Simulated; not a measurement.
# CuO6TeSr2, r2SCAN with spin-orbit coupling: a self-consistent calculation at fixed positions

Program: an electronic-structure code (development build), plane waves with its own PAW datasets. The cell is a known structure type with other elements put in, at an estimated volume. It was generated, and needn't be a real material.

## Input

Lengths are in Å, energies in eV and positions fractional. Keys for the starting density, mixing and convergence are left out.

```yaml
crystal:
  lattice:
    - [0.0, 5.459225, 0.0]
    - [5.459225, 0.0, 0.0]
    - [2.729613, 2.729613, -4.219979]
  atoms:
    - { symbol: Cu, position: [0.0, 0.0, 0.0] }
    - { symbol: O, position: [0.244, 0.263, 0.0] }
    - { symbol: O, position: [0.263, 0.756, 0.0] }
    - { symbol: O, position: [0.756, 0.737, 0.0] }
    - { symbol: O, position: [0.737, 0.244, 0.0] }
    - { symbol: Te, position: [0.5, 0.5, 0.0] }
    - { symbol: O, position: [0.281, 0.281, 0.438] }
    - { symbol: O, position: [0.719, 0.719, 0.562] }
    - { symbol: Sr, position: [0.75, 0.25, 0.5] }
    - { symbol: Sr, position: [0.25, 0.75, 0.5] }
kpoints:
  mp_grid: { grid: [4, 4, 4], shift: [0.0, 0.0, 0.5] }
magnetization:
  noncollinear: true
  spin_orbit: true
scf:
  occupations: { method: fermi_dirac }
hamiltonian:
  pseudopotentials: { kind: paw_fr }
  xc: r2scan
basis:
  ecutwfc: 500
```

## Result

- Free energy: -24129.8164 eV per cell, -2412.9816 eV per atom (its zero depends on the PAW datasets)
- Energy extrapolated to zero smearing: -24129.7742 eV per cell
- Valence electrons: 91
- k-points at the start of the run: 12
- Spin: spinor wavefunctions, with every site's spin moment under 0.01 μB

Electrons near each atom are the smooth valence density's integral over a sphere (radii in Å: Cu 1.40, O 0.95, Te 1.40, Sr 1.40). The spheres may overlap, only waves up to 11 Å⁻¹ are summed, and the values aren't ionic charges.

| Atom | Electrons |
|---|---|
| Cu 1 | 18.90 |
| O 2 | 5.81 |
| O 3 | 5.81 |
| O 4 | 5.81 |
| O 5 | 5.81 |
| Te 6 | 15.79 |
| O 7 | 5.82 |
| O 8 | 5.82 |
| Sr 9 | 7.98 |
| Sr 10 | 7.98 |

Long-wave Fourier components of the smooth valence density, as its integral over the cell times exp(-iG·r), in electrons:

| h k l | d, Å | Re | Im |
|---|---|---|---|
| 0 1 0 | 4.584 | 2.02 | 0.00 |
| 0 1 1 | 4.584 | 2.02 | 0.00 |
| 1 0 0 | 4.584 | 2.02 | 0.00 |
| 1 0 1 | 4.584 | 2.02 | 0.00 |
| 0 0 1 | 4.220 | 26.3 | 0.00 |
| 1 -1 0 | 3.860 | 25.0 | 0.00 |
| 1 1 1 | 3.860 | 25.0 | 0.00 |
| 1 -1 1 | 2.848 | 23.2 | 0.00 |
| 1 -1 -1 | 2.848 | 23.2 | 0.00 |
| 1 1 0 | 2.848 | 23.2 | 0.00 |
| 1 1 2 | 2.848 | 23.2 | 0.00 |
| 0 2 1 | 2.730 | 22.1 | 0.00 |
| 2 0 1 | 2.730 | 22.1 | 0.00 |
| 0 1 2 | 2.501 | 9.47 | 0.00 |

A later search on this cell and these settings reached a state 26 meV per atom lower, so the state above isn't the ground state.
